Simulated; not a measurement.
# SbMn2Na3O6, PBE: a self-consistent calculation at fixed positions

Program: an electronic-structure code (development build), plane waves with its own PAW datasets. The cell is strained, with displaced atoms. It was generated, and needn't be a real material.

## Input

Lengths are in Å, energies in eV and positions fractional. Keys for the starting density, mixing and convergence are left out.

```yaml
crystal:
  lattice:
    - [2.775339, 4.75596, -0.004663]
    - [2.756128, -4.744839, -0.006404]
    - [1.88287, 0.002772, -5.410109]
  atoms:
    - { symbol: Sb, position: [0.012256, 0.967885, 0.988229] }
    - { symbol: Mn, position: [0.696602, 0.341103, 0.001428] }
    - { symbol: Mn, position: [0.325481, 0.648869, 0.000932] }
    - { symbol: Na, position: [0.516298, 0.485071, 0.497863] }
    - { symbol: Na, position: [0.832301, 0.142377, 0.490522] }
    - { symbol: Na, position: [0.167238, 0.81865, 0.517026] }
    - { symbol: O, position: [0.615282, 0.946498, 0.213588] }
    - { symbol: O, position: [0.086638, 0.402669, 0.792403] }
    - { symbol: O, position: [0.338142, 0.056096, 0.802702] }
    - { symbol: O, position: [0.957322, 0.657568, 0.18879] }
    - { symbol: O, position: [0.752374, 0.76473, 0.808529] }
    - { symbol: O, position: [0.233409, 0.219129, 0.190041] }
kpoints:
  mp_grid: { grid: [4, 4, 4], shift: [0.5, 0.5, 0.5] }
magnetization:
  spin_polarized: false
scf:
  occupations: { method: fermi_dirac }
  lower_state_search: "off"
hamiltonian:
  pseudopotentials: { kind: paw }
  xc: pbe
basis:
  ecutwfc: 420
```

## Result

- Free energy: -22142.7453 eV per cell, -1845.2288 eV per atom (its zero depends on the PAW datasets)
- Energy extrapolated to zero smearing: -22142.5626 eV per cell
- Valence electrons: 108
- k-points at the start of the run: 32
- Spin: not polarised

Electrons near each atom are the smooth valence density's integral over a sphere (radii in Å: Sb 1.40, Mn 1.40, Na 1.40, O 0.95). The spheres may overlap, only waves up to 11 Å⁻¹ are summed, and the values aren't ionic charges.

| Atom | Electrons |
|---|---|
| Sb 1 | 14.91 |
| Mn 2 | 14.35 |
| Mn 3 | 14.40 |
| Na 4 | 8.39 |
| Na 5 | 8.44 |
| Na 6 | 8.48 |
| O 7 | 5.59 |
| O 8 | 5.62 |
| O 9 | 5.90 |
| O 10 | 5.88 |
| O 11 | 5.74 |
| O 12 | 5.67 |

Long-wave Fourier components of the smooth valence density, as its integral over the cell times exp(-iG·r), in electrons:

| h k l | d, Å | Re | Im |
|---|---|---|---|
| 0 0 1 | 5.406 | 25.3 | 1.00 |
| 1 -1 0 | 4.750 | 1.11 | -3.20 |
| 1 0 0 | 4.583 | 5.00 | -1.80 |
| 0 1 0 | 4.568 | 1.61 | 3.47 |
| 1 0 1 | 4.138 | 5.75 | -0.22 |
| 0 1 1 | 4.127 | -3.09 | 0.94 |
| 1 -1 -1 | 3.569 | -1.71 | -3.47 |
| 1 -1 1 | 3.568 | -0.68 | -0.82 |
| 1 0 -1 | 3.083 | -0.66 | -2.89 |
| 0 1 -1 | 3.078 | -2.10 | 2.70 |
| 1 1 1 | 2.730 | 6.15 | -1.06 |
| 2 -1 0 | 2.712 | 3.95 | -3.91 |
| 0 0 2 | 2.703 | 26.2 | 0.36 |
| 1 -2 0 | 2.703 | 6.30 | -2.33 |

This state isn't known to be the ground state.
